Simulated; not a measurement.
# Mn2Ti4Cs4, PBE: a self-consistent calculation at fixed positions

Program: an electronic-structure code (development build), plane waves with its own PAW datasets. The cell is a known structure type with other elements put in, at an estimated volume. It was generated, and needn't be a real material.

## Input

Lengths are in Å, energies in eV and positions fractional. Keys for the starting density, mixing and convergence are left out.

```yaml
crystal:
  lattice:
    - [0.0, 0.0, 6.187516]
    - [7.321026, 0.0, 0.0]
    - [3.660513, 6.647191, -3.093758]
  atoms:
    - { symbol: Mn, position: [0.25, 0.0, 0.0] }
    - { symbol: Mn, position: [0.75, 0.0, 0.0] }
    - { symbol: Ti, position: [0.9047, 0.2732, 0.8094] }
    - { symbol: Ti, position: [0.0953, 0.7268, 0.1906] }
    - { symbol: Ti, position: [0.5953, 0.0826, 0.1906] }
    - { symbol: Ti, position: [0.4047, 0.9174, 0.8094] }
    - { symbol: Cs, position: [0.1504, 0.1924, 0.3008] }
    - { symbol: Cs, position: [0.8496, 0.8076, 0.6992] }
    - { symbol: Cs, position: [0.3496, 0.4932, 0.6992] }
    - { symbol: Cs, position: [0.6504, 0.5068, 0.3008] }
kpoints:
  mp_grid: { grid: [3, 3, 3], shift: [0.0, 0.0, 0.5] }
magnetization:
  spin_polarized: false
scf:
  occupations: { method: gaussian, width: 0.1156 }
  lower_state_search: "off"
hamiltonian:
  pseudopotentials: { kind: paw }
  xc: pbe
basis:
  ecutwfc: 420
```

## Result

- Free energy: -40466.7211 eV per cell, -4046.6721 eV per atom (its zero depends on the PAW datasets)
- Energy extrapolated to zero smearing: -40466.6617 eV per cell
- Valence electrons: 114
- k-points at the start of the run: 8
- Spin: not polarised

Electrons near each atom are the smooth valence density's integral over a sphere (radii in Å: Mn 1.40, Ti 1.40, Cs 1.40). The spheres may overlap, only waves up to 11 Å⁻¹ are summed, and the values aren't ionic charges.

| Atom | Electrons |
|---|---|
| Mn 1 | 14.79 |
| Mn 2 | 14.79 |
| Ti 3 | 10.86 |
| Ti 4 | 10.86 |
| Ti 5 | 10.86 |
| Ti 6 | 10.86 |
| Cs 7 | 6.72 |
| Cs 8 | 6.72 |
| Cs 9 | 6.72 |
| Cs 10 | 6.72 |

Long-wave Fourier components of the smooth valence density, as its integral over the cell times exp(-iG·r), in electrons:

| h k l | d, Å | Re | Im |
|---|---|---|---|
| 0 0 1 | 6.647 | 34.8 | 0.00 |
| 0 1 0 | 6.413 | 34.2 | 0.00 |
| 0 1 1 | 6.413 | 34.2 | 0.00 |
| 1 1 1 | 3.852 | 14.6 | 0.00 |
| 1 1 -1 | 3.852 | -14.6 | 0.00 |
| 1 -1 0 | 3.852 | -14.6 | 0.00 |
| 1 -1 -2 | 3.852 | 14.6 | 0.00 |
| 0 1 2 | 3.791 | 29.3 | 0.00 |
| 0 1 -1 | 3.791 | 29.3 | 0.00 |
| 0 2 1 | 3.660 | -3.50 | 0.00 |
| 0 0 2 | 3.324 | -12.1 | 0.00 |
| 0 2 0 | 3.207 | 16.4 | 0.00 |
| 0 2 2 | 3.207 | 16.4 | 0.00 |
| 2 0 -1 | 3.094 | 20.5 | 0.00 |

This state isn't known to be the ground state.
